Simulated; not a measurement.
# AsMn2Rb2, a composed functional: a self-consistent calculation at fixed positions

Program: an electronic-structure code (development build), plane waves with its own PAW datasets. The cell is a crystal's, with a point defect. It was generated, and needn't be a real material.

## Input

Lengths are in Å, energies in eV and positions fractional. Keys for the starting density, mixing and convergence are left out.

```yaml
crystal:
  lattice:
    - [4.357038, -0.026237, -0.057874]
    - [-0.026237, 4.327521, 0.003265]
    - [-0.106067, 0.005983, 7.79307]
  atoms:
    - { symbol: As, position: [0.011987, 0.503911, 0.192033], spin: 0.0 }
    - { symbol: Mn, position: [0.01653, 0.996222, 0.999499], spin: 4.5 }
    - { symbol: Mn, position: [0.496133, 0.500126, 0.002019], spin: -4.5 }
    - { symbol: Rb, position: [0.005311, 0.502452, 0.634034], spin: 0.0 }
    - { symbol: Rb, position: [0.512249, 0.006079, 0.369204], spin: 0.0 }
kpoints:
  mp_grid: { grid: [4, 4, 3], shift: [0, 0, 0] }
magnetization:
  spin_polarized: true
scf:
  occupations: { method: fermi_dirac }
hamiltonian:
  pseudopotentials: { kind: paw }
  xc: { exchange: pbesol, correlation: pbesol, exx: { coeff: 0.357 } }
basis:
  ecutwfc: 420
```

## Result

- Free energy: -19074.6648 eV per cell, -3814.9330 eV per atom (its zero depends on the PAW datasets)
- Energy extrapolated to zero smearing: -19074.6617 eV per cell
- Valence electrons: 63
- k-points at the start of the run: 26
- Spin: collinear
- Total spin moment of the cell: about 0.4 μB

Electrons near each atom are the smooth valence density's integral over a sphere (radii in Å: As 1.40, Mn 1.40, Rb 1.40). The spheres may overlap, only waves up to 11 Å⁻¹ are summed, and the values aren't ionic charges. The spin moments are the program's own, from other spheres that don't overlap.

| Atom | Electrons | Spin moment, μB |
|---|---|---|
| As 1 | 14.25 | 0.01 |
| Mn 2 | 13.83 | 4.58 |
| Mn 3 | 13.85 | -4.45 |
| Rb 4 | 7.49 | 0.01 |
| Rb 5 | 7.51 | 0.01 |

Long-wave Fourier components of the smooth valence density, as its integral over the cell times exp(-iG·r), in electrons:

| h k l | d, Å | Re | Im |
|---|---|---|---|
| 0 0 1 | 7.791 | 22.7 | -13.2 |
| 1 0 0 | 4.356 | 12.2 | -2.24 |
| 0 1 0 | 4.327 | -12.2 | 0.47 |
| 0 0 2 | 3.896 | 13.4 | -7.77 |
| 1 0 -1 | 3.846 | 4.44 | 0.89 |
| 0 1 1 | 3.785 | -4.07 | 3.78 |
| 0 1 -1 | 3.781 | -4.18 | -2.84 |
| 1 0 1 | 3.759 | 3.60 | -4.86 |
| 1 -1 0 | 3.088 | 1.75 | -0.29 |
| 1 1 0 | 3.051 | 1.91 | 1.14 |
| 1 0 -2 | 2.943 | -6.70 | 13.6 |
| 0 1 2 | 2.897 | 7.83 | 14.9 |
| 0 1 -2 | 2.893 | 7.07 | -14.7 |
| 1 -1 -1 | 2.891 | 21.3 | -10.0 |

This state isn't known to be the ground state.
